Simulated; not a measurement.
# Mg2In2, r2SCAN: a self-consistent calculation at fixed positions

Program: an electronic-structure code (development build), plane waves with its own PAW datasets. The cell is strained, with displaced atoms. It was generated, and needn't be a real material.

## Input

Lengths are in Å, energies in eV and positions fractional. Keys for the starting density, mixing and convergence are left out.

```yaml
crystal:
  lattice:
    - [4.58919, -0.013794, 0.007246]
    - [-0.013794, 4.608515, 0.018011]
    - [0.006949, 0.017272, 4.412629]
  atoms:
    - { symbol: Mg, position: [0.045977, 0.553639, 0.467731] }
    - { symbol: Mg, position: [0.484125, 0.986748, 0.501156] }
    - { symbol: In, position: [0.999325, 0.969817, 0.023939] }
    - { symbol: In, position: [0.519234, 0.508528, 0.028502] }
kpoints:
  mp_grid: { grid: [4, 4, 4], shift: [0.0, 0.0, 0.0] }
magnetization:
  spin_polarized: false
scf:
  occupations: { method: methfessel_paxton, width: 0.0268 }
  lower_state_search: "off"
hamiltonian:
  pseudopotentials: { kind: paw }
  xc: r2scan
basis:
  ecutwfc: 500
```

## Result

- Free energy: -15076.4037 eV per cell, -3769.1009 eV per atom (its zero depends on the PAW datasets)
- Energy extrapolated to zero smearing: -15076.4037 eV per cell
- Valence electrons: 46
- k-points at the start of the run: 36
- Spin: not polarised

Electrons near each atom are the smooth valence density's integral over a sphere (radii in Å: Mg 1.40, In 1.40). The spheres may overlap, only waves up to 11 Å⁻¹ are summed, and the values aren't ionic charges.

| Atom | Electrons |
|---|---|
| Mg 1 | 8.88 |
| Mg 2 | 8.83 |
| In 3 | 11.50 |
| In 4 | 11.48 |

Long-wave Fourier components of the smooth valence density, as the integral over the cell of the density times exp(-iG·r), in electrons:

| h k l | d, Å | Re | Im |
|---|---|---|---|
| 0 1 0 | 4.608 | 0.28 | 5.89 |
| 1 0 0 | 4.589 | -0.23 | -1.96 |
| 0 0 1 | 4.412 | 3.22 | -4.85 |
| 1 -1 0 | 3.262 | 1.54 | -2.54 |
| 1 1 0 | 3.242 | 2.91 | 3.11 |
| 0 1 1 | 3.200 | 0.18 | 0.60 |
| 1 0 1 | 3.186 | 0.26 | 2.51 |
| 1 0 -1 | 3.176 | 0.75 | 4.99 |
| 0 1 -1 | 3.175 | -1.42 | -2.77 |
| 1 -1 -1 | 2.627 | 26.4 | -0.36 |
| 1 1 1 | 2.622 | 25.3 | -3.56 |
| 1 -1 1 | 2.619 | 25.6 | -2.07 |
| 1 1 -1 | 2.603 | 23.6 | -1.36 |
| 0 2 0 | 2.304 | 21.9 | -1.35 |

This state isn't known to be the ground state.
